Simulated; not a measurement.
# Ti, r2SCAN with spin-orbit coupling: a self-consistent calculation at fixed positions

Program: an electronic-structure code (development build), plane waves with its own PAW datasets. The cell is a known structure type with other elements put in, at an estimated volume. It was generated, and needn't be a real material.

## Input

Lengths are in Å, energies in eV and positions fractional. Keys for the starting density, mixing and convergence are left out.

```yaml
crystal:
  lattice:
    - [0.0, 2.011405, 2.011405]
    - [2.011405, 0.0, 2.011405]
    - [2.011405, 2.011405, 0.0]
  atoms:
    - { symbol: Ti, position: [0.0, 0.0, 0.0], spin: 1, spin_axis: [0.70711, 0.70711, 0.0] }
kpoints:
  mp_grid: { grid: [8, 8, 8], shift: [0.0, 0.0, 0.0] }
magnetization:
  noncollinear: true
  spin_orbit: true
scf:
  occupations: { method: fermi_dirac }
hamiltonian:
  pseudopotentials: { kind: paw_fr }
  xc: r2scan
basis:
  ecutwfc: 500
```

## Result

- Free energy: -2503.5182 eV per cell, -2503.5182 eV per atom (its zero depends on the PAW datasets)
- Energy extrapolated to zero smearing: -2503.4932 eV per cell
- Valence electrons: 12
- k-points at the start of the run: 95
- Spin: spinor wavefunctions, with every site's spin moment under 0.01 μB

Electrons near each atom are the smooth valence density's integral over a sphere (radii in Å: Ti 1.40). The spheres may overlap, only waves up to 11 Å⁻¹ are summed, and the values aren't ionic charges.

| Atom | Electrons |
|---|---|
| Ti 1 | 11.06 |

Long-wave Fourier components of the smooth valence density, as its integral over the cell times exp(-iG·r), in electrons:

| h k l | d, Å | Re | Im |
|---|---|---|---|
| 0 0 1 | 2.323 | 5.69 | 0.00 |
| 0 1 0 | 2.323 | 5.69 | 0.00 |
| 1 0 0 | 2.323 | 5.69 | 0.00 |
| 1 1 1 | 2.323 | 5.69 | 0.00 |
| 0 1 1 | 2.011 | 4.84 | 0.00 |
| 1 0 1 | 2.011 | 4.84 | 0.00 |
| 1 1 0 | 2.011 | 4.84 | 0.00 |
| 0 1 -1 | 1.422 | 2.72 | 0.00 |
| 1 0 -1 | 1.422 | 2.72 | 0.00 |
| 1 1 2 | 1.422 | 2.72 | 0.00 |
| 1 2 1 | 1.422 | 2.72 | 0.00 |
| 1 -1 0 | 1.422 | 2.72 | 0.00 |
| 2 1 1 | 1.422 | 2.72 | 0.00 |
| 0 1 2 | 1.213 | 1.66 | 0.00 |

This state isn't known to be the ground state.
